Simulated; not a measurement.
# In5IrSm, r2SCAN: a self-consistent calculation at fixed positions

Program: an electronic-structure code (development build), plane waves with its own PAW datasets. The cell is a known structure type with other elements put in, then strained and with its atoms displaced. It was generated, and needn't be a real material.

## Input

Lengths are in Å, energies in eV and positions fractional. Keys for the starting density, mixing and convergence are left out.

```yaml
crystal:
  lattice:
    - [4.82031, -0.068679, 0.001189]
    - [-0.068679, 4.740748, 0.080168]
    - [0.001905, 0.128455, 7.665823]
  atoms:
    - { symbol: In, position: [0.41857, 0.511637, 0.010514] }
    - { symbol: Ir, position: [0.060388, 0.076584, 0.492934] }
    - { symbol: In, position: [0.489436, 0.936092, 0.309304] }
    - { symbol: In, position: [0.019459, 0.481241, 0.283666] }
    - { symbol: In, position: [0.452509, 0.984752, 0.698641] }
    - { symbol: In, position: [0.056709, 0.420595, 0.684415] }
    - { symbol: Sm, position: [0.977602, 0.965609, 0.010629] }
kpoints:
  mp_grid: { grid: [4, 4, 3], shift: [0.0, 0.5, 0.0] }
magnetization:
  spin_polarized: false
scf:
  occupations: { method: cold, width: 0.1377 }
hamiltonian:
  pseudopotentials: { kind: paw }
  xc: r2scan
basis:
  ecutwfc: 500
```

## Result

- Free energy: -48261.0785 eV per cell, -6894.4398 eV per atom (its zero depends on the PAW datasets)
- Energy extrapolated to zero smearing: -48261.1018 eV per cell
- Valence electrons: 98
- k-points at the start of the run: 24
- Spin: not polarised

Electrons near each atom are the smooth valence density's integral over a sphere (radii in Å: In 1.40, Ir 1.40, Sm 1.40). The spheres may overlap, only waves up to 11 Å⁻¹ are summed, and the values aren't ionic charges.

| Atom | Electrons |
|---|---|
| In 1 | 11.51 |
| Ir 2 | 16.34 |
| In 3 | 11.50 |
| In 4 | 11.64 |
| In 5 | 11.56 |
| In 6 | 11.83 |
| Sm 7 | 13.74 |

Long-wave Fourier components of the smooth valence density, as its integral over the cell times exp(-iG·r), in electrons:

| h k l | d, Å | Re | Im |
|---|---|---|---|
| 0 0 1 | 7.663 | -4.84 | -2.96 |
| 1 0 0 | 4.819 | 15.7 | -16.9 |
| 0 1 0 | 4.737 | 14.2 | -4.15 |
| 0 1 1 | 4.091 | -5.21 | 11.3 |
| 1 0 1 | 4.082 | -4.85 | 2.76 |
| 1 0 -1 | 4.077 | -11.9 | 5.89 |
| 0 1 -1 | 3.970 | -16.1 | 7.54 |
| 0 0 2 | 3.831 | 3.40 | -3.79 |
| 1 -1 0 | 3.428 | -1.97 | 14.4 |
| 1 1 0 | 3.331 | -7.94 | -9.55 |
| 1 -1 -1 | 3.157 | 13.3 | -1.48 |
| 1 -1 1 | 3.102 | 14.2 | 0.23 |
| 1 1 1 | 3.082 | 18.8 | 15.8 |
| 0 1 2 | 3.029 | 6.91 | 0.76 |

This state isn't known to be the ground state.
